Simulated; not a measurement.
# Se4Ga2Ag2, r2SCAN0: a self-consistent calculation at fixed positions

Program: an electronic-structure code (development build), plane waves with its own PAW datasets. The cell is a known structure type with other elements put in, at an estimated volume. It was generated, and needn't be a real material. It carries a charge of -1 e.

## Input

Lengths are in Å, energies in eV and positions fractional. Keys for the starting density, mixing and convergence are left out.

```yaml
crystal:
  lattice:
    - [4.233527, 4.224565, 0.0]
    - [4.233527, -4.224565, 0.0]
    - [4.075762, 0.0, -5.138651]
  atoms:
    - { symbol: Se, position: [0.998, 0.68, 0.773] }
    - { symbol: Se, position: [0.68, 0.998, 0.273] }
    - { symbol: Ga, position: [0.6173, 0.3747, 0.989] }
    - { symbol: Ga, position: [0.3747, 0.6173, 0.489] }
    - { symbol: Se, position: [0.511, 0.275, 0.713] }
    - { symbol: Se, position: [0.275, 0.511, 0.213] }
    - { symbol: Ag, position: [0.0947, 0.9053, 0.0] }
    - { symbol: Ag, position: [0.9053, 0.0947, 0.5] }
kpoints:
  mp_grid: { grid: [2, 2, 3], shift: [0, 0, 0] }
magnetization:
  spin_polarized: false
scf:
  occupations: { method: cold, width: 0.0549 }
hamiltonian:
  pseudopotentials: { kind: paw }
  xc: r2scan0
total_charge: -1
basis:
  ecutwfc: 500
```

## Result

The hybrid ran on the mesh above. Its free energy and density were then corrected to a 4×4×4 mesh, by adding the change that an r2SCAN run showed between the two meshes.

- Free energy: -44687.9136 eV per cell, -5585.9892 eV per atom (its zero depends on the PAW datasets)
- Valence electrons: 129
- k-points at the start of the run: 6
- Spin: not polarised

Electrons near each atom are the smooth valence density's integral over a sphere (radii in Å: Se 1.40, Ga 1.40, Ag 1.40). The spheres may overlap, only waves up to 11 Å⁻¹ are summed, and the values aren't ionic charges.

| Atom | Electrons |
|---|---|
| Se 1 | 15.32 |
| Se 2 | 15.32 |
| Ga 3 | 12.36 |
| Ga 4 | 12.36 |
| Se 5 | 15.27 |
| Se 6 | 15.27 |
| Ag 7 | 18.18 |
| Ag 8 | 18.18 |

Long-wave Fourier components of the smooth valence density, as the integral over the cell of the density times exp(-iG·r), in electrons:

| h k l | d, Å | Re | Im |
|---|---|---|---|
| 0 1 0 | 5.218 | 2.93 | -0.43 |
| 1 0 0 | 5.218 | 2.93 | -0.43 |
| 0 1 1 | 5.120 | -2.06 | -0.04 |
| 1 0 1 | 5.120 | 2.06 | 0.04 |
| 1 -1 0 | 4.225 | 3.86 | 0.00 |
| 1 1 0 | 3.317 | 41.1 | 44.4 |
| 1 -1 1 | 3.263 | 44.3 | -41.4 |
| 1 -1 -1 | 3.263 | -44.3 | -41.4 |
| 1 1 2 | 3.218 | 54.1 | -41.2 |
| 0 1 -1 | 3.001 | -6.48 | 12.3 |
| 1 0 -1 | 3.001 | 6.48 | -12.3 |
| 0 2 1 | 2.990 | 4.01 | 0.83 |
| 2 0 1 | 2.990 | -4.01 | -0.83 |
| 0 1 2 | 2.945 | 5.95 | 4.60 |

This state isn't known to be the ground state.
